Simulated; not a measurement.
# Gd2Rh2, PBE: a self-consistent calculation at fixed positions

Program: an electronic-structure code (development build), plane waves with its own PAW datasets. The cell matches entry 1523669 of the Crystallography Open Database, at 0.969 times its volume per atom.

## Input

Lengths are in Å, energies in eV and positions fractional. Keys for the starting density, mixing and convergence are left out.

```yaml
crystal:
  lattice:
    - [3.39918002, 0.0, 3.39918002]
    - [0.0, 3.39918002, 0.0]
    - [3.39918002, 0.0, -3.39918002]
  atoms:
    - { symbol: Gd, position: [0.0, 0.0, 0.0], spin: 7.0 }
    - { symbol: Gd, position: [0.5, 0.0, 0.5], spin: -7.0 }
    - { symbol: Rh, position: [0.0, 0.5, 0.5], spin: 1.0 }
    - { symbol: Rh, position: [0.5, 0.5, 0.0], spin: -1.0 }
kpoints:
  mp_grid: { grid: [4, 5, 4], shift: [0.5, 0.5, 0.5] }
magnetization:
  spin_polarized: true
scf:
  occupations: { method: fermi_dirac }
hamiltonian:
  pseudopotentials: { kind: paw }
  xc: pbe
basis:
  ecutwfc: 420
```

## Result

- Free energy: -31473.1517 eV per cell, -7868.2879 eV per atom (its zero depends on the PAW datasets)
- Energy extrapolated to zero smearing: -31473.0935 eV per cell
- Valence electrons: 70
- k-points at the start of the run: 12
- Spin: collinear
- Total spin moment of the cell: about 0.0 μB

Electrons near each atom are the smooth valence density's integral over a sphere (radii in Å: Gd 1.40, Rh 1.40). The spheres may overlap, only waves up to 11 Å⁻¹ are summed, and the values aren't ionic charges. The spin moments are the program's own, from other spheres that don't overlap.

| Atom | Electrons | Spin moment, μB |
|---|---|---|
| Gd 1 | 15.91 | 6.95 |
| Gd 2 | 15.91 | -6.95 |
| Rh 3 | 16.29 | 0.00 |
| Rh 4 | 16.29 | 0.00 |

Long-wave Fourier components of the smooth valence density, as its integral over the cell times exp(-iG·r), in electrons:

| h k l | d, Å | Re | Im |
|---|---|---|---|
| 1 0 1 | 3.399 | -0.64 | 0.00 |
| 0 1 0 | 3.399 | -0.64 | 0.00 |
| 1 0 -1 | 3.399 | -0.64 | 0.00 |
| 1 1 1 | 2.404 | 33.8 | 0.00 |
| 1 -1 1 | 2.404 | 33.8 | 0.00 |
| 2 0 0 | 2.404 | 33.8 | 0.00 |
| 0 0 2 | 2.404 | 33.8 | 0.00 |
| 1 1 -1 | 2.404 | 33.8 | 0.00 |
| 1 -1 -1 | 2.404 | 33.8 | 0.00 |
| 2 1 0 | 1.962 | -0.14 | 0.00 |
| 2 -1 0 | 1.962 | -0.14 | 0.00 |
| 0 1 2 | 1.962 | -0.14 | 0.00 |
| 0 1 -2 | 1.962 | -0.14 | 0.00 |
| 2 0 2 | 1.700 | 19.6 | 0.00 |

This state isn't known to be the ground state.
